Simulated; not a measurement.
# PbVO3, a composed functional +U: a self-consistent calculation at fixed positions

Program: an electronic-structure code (development build), plane waves with its own PAW datasets. The cell is a slab in vacuum. It was generated, and needn't be a real material.

## Input

Lengths are in Å, energies in eV and positions fractional. Keys for the starting density, mixing and convergence are left out.

```yaml
crystal:
  lattice:
    - [3.673821, 0.0, 0.0]
    - [0.001034, -4.493394, 0.0]
    - [0.0, 0.0, 18.92750505]
  atoms:
    - { symbol: Pb, position: [0.976653, 0.014783, 0.5509181] }
    - { symbol: V, position: [0.502611, 0.5771, 0.4490819], spin: -0.74 }
    - { symbol: O, position: [0.501285, 0.203742, 0.45280539] }
    - { symbol: O, position: [0.503956, 0.703192, 0.54783809] }
    - { symbol: O, position: [0.973686, 0.698882, 0.45654654] }
kpoints:
  mp_grid: { grid: [5, 4, 1], shift: [0.5, 0.0, 0.0] }
magnetization:
  spin_polarized: true
scf:
  occupations: { method: methfessel_paxton, width: 0.054 }
  lower_state_search: "off"
hamiltonian:
  pseudopotentials: { kind: paw }
  xc: { exchange: r2scan, correlation: pbe }
  hubbard:
    projectors: all-electron-ortho-atomic
    sites: [{ species: V, l: d, u_eff: 6.6 }]
efield:
  axis: 3
  dipole_correction: true
  amplitude: -0.223
basis:
  ecutwfc: 500
```

## Result

- Free energy: -16537.1827 eV per cell, -3307.4365 eV per atom (its zero depends on the PAW datasets)
- Valence electrons: 45
- Spin: collinear
- Total spin moment of the cell: about -1.0 μB

Electrons near each atom are the smooth valence density's integral over a sphere (radii in Å: Pb 1.40, V 1.40, O 0.95). The spheres may overlap, only waves up to 11 Å⁻¹ are summed, and the values aren't ionic charges. The spin moments are the program's own, from other spheres that don't overlap.

| Atom | Electrons | Spin moment, μB |
|---|---|---|
| Pb 1 | 11.90 | 0.00 |
| V 2 | 13.23 | -0.87 |
| O 3 | 5.75 | 0.15 |
| O 4 | 5.69 | 0.07 |
| O 5 | 5.82 | 0.04 |

Eigenvalues of the Hubbard occupation matrices (spin up; spin down):

- V 2 3d: 0.06 0.13 0.17 0.23 0.27; 0.18 0.24 0.34 0.41 0.99

Long-wave Fourier components of the smooth valence density, as its integral over the cell times exp(-iG·r), in electrons:

| h k l | d, Å | Re | Im |
|---|---|---|---|
| 0 0 1 | 18.927 | -42.4 | -1.25 |
| 0 0 2 | 9.464 | 35.0 | 2.49 |
| 0 0 3 | 6.309 | -24.4 | -3.67 |
| 0 0 4 | 4.732 | 12.5 | 4.63 |
| 0 1 0 | 4.493 | -0.59 | 8.74 |
| 0 1 1 | 4.372 | 0.70 | -2.98 |
| 0 1 -1 | 4.372 | 0.57 | -13.6 |
| 0 1 2 | 4.059 | -0.86 | -2.69 |
| 0 1 -2 | 4.059 | -0.63 | 16.9 |
| 0 0 5 | 3.785 | -1.17 | -5.21 |
| 1 0 0 | 3.674 | -5.31 | 2.44 |
| 0 1 3 | 3.660 | 0.93 | 7.44 |
| 0 1 -3 | 3.660 | 0.67 | -17.9 |
| 1 0 1 | 3.607 | 4.91 | 1.79 |

This state isn't known to be the ground state.
